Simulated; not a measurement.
# Sb2Eu2Mn2F2, PBE: a self-consistent calculation at fixed positions

Program: an electronic-structure code (development build), plane waves with its own PAW datasets. The cell matches entry 1548554 of the Crystallography Open Database, at 1.036 times its volume per atom.

## Input

Lengths are in Å, energies in eV and positions fractional. Keys for the starting density, mixing and convergence are left out.

```yaml
crystal:
  lattice:
    - [4.363348, 0.0, 0.0]
    - [0.0, 4.363348, 0.0]
    - [0.0, 0.0, 9.547864]
  atoms:
    - { symbol: Sb, position: [0.0, 0.5, 0.31903] }
    - { symbol: Sb, position: [0.5, 0.0, 0.68097] }
    - { symbol: Eu, position: [0.5, 0.0, 0.13954] }
    - { symbol: Eu, position: [0.0, 0.5, 0.86046] }
    - { symbol: Mn, position: [0.0, 0.0, 0.5] }
    - { symbol: Mn, position: [0.5, 0.5, 0.5] }
    - { symbol: F, position: [0.5, 0.5, 0.0] }
    - { symbol: F, position: [0.0, 0.0, 0.0] }
kpoints:
  mp_grid: { grid: [4, 4, 2], shift: [0.5, 0.5, 0.5] }
magnetization:
  spin_polarized: false
scf:
  occupations: { method: fermi_dirac }
  lower_state_search: "off"
hamiltonian:
  pseudopotentials: { kind: paw }
  xc: pbe
basis:
  ecutwfc: 420
```

## Result

- Free energy: -39907.5902 eV per cell, -4988.4488 eV per atom (its zero depends on the PAW datasets)
- Energy extrapolated to zero smearing: -39906.5314 eV per cell
- Valence electrons: 108
- k-points at the start of the run: 3
- Spin: not polarised

Electrons near each atom are the smooth valence density's integral over a sphere (radii in Å: Sb 1.40, Eu 1.40, Mn 1.40, F 0.96). The spheres may overlap, only waves up to 11 Å⁻¹ are summed, and the values aren't ionic charges.

| Atom | Electrons |
|---|---|
| Sb 1 | 13.16 |
| Sb 2 | 13.16 |
| Eu 3 | 14.65 |
| Eu 4 | 14.65 |
| Mn 5 | 14.12 |
| Mn 6 | 14.12 |
| F 7 | 6.69 |
| F 8 | 6.69 |

Long-wave Fourier components of the smooth valence density, as its integral over the cell times exp(-iG·r), in electrons:

| h k l | d, Å | Re | Im |
|---|---|---|---|
| 0 0 1 | 9.548 | -6.89 | 0.00 |
| 0 0 2 | 4.774 | 18.1 | 0.00 |
| 0 1 1 | 3.969 | 0.00 | 1.49 |
| 0 1 -1 | 3.969 | 0.00 | -1.49 |
| 1 0 1 | 3.969 | 0.00 | -1.49 |
| 1 0 -1 | 3.969 | 0.00 | 1.49 |
| 0 1 2 | 3.221 | 0.00 | -34.4 |
| 0 1 -2 | 3.221 | 0.00 | 34.4 |
| 1 0 2 | 3.221 | 0.00 | 34.4 |
| 1 0 -2 | 3.221 | 0.00 | -34.4 |
| 0 0 3 | 3.183 | -9.98 | 0.00 |
| 1 1 0 | 3.085 | -5.78 | 0.00 |
| 1 -1 0 | 3.085 | -5.78 | 0.00 |
| 1 1 1 | 2.936 | -14.4 | 0.00 |

This state isn't known to be the ground state.
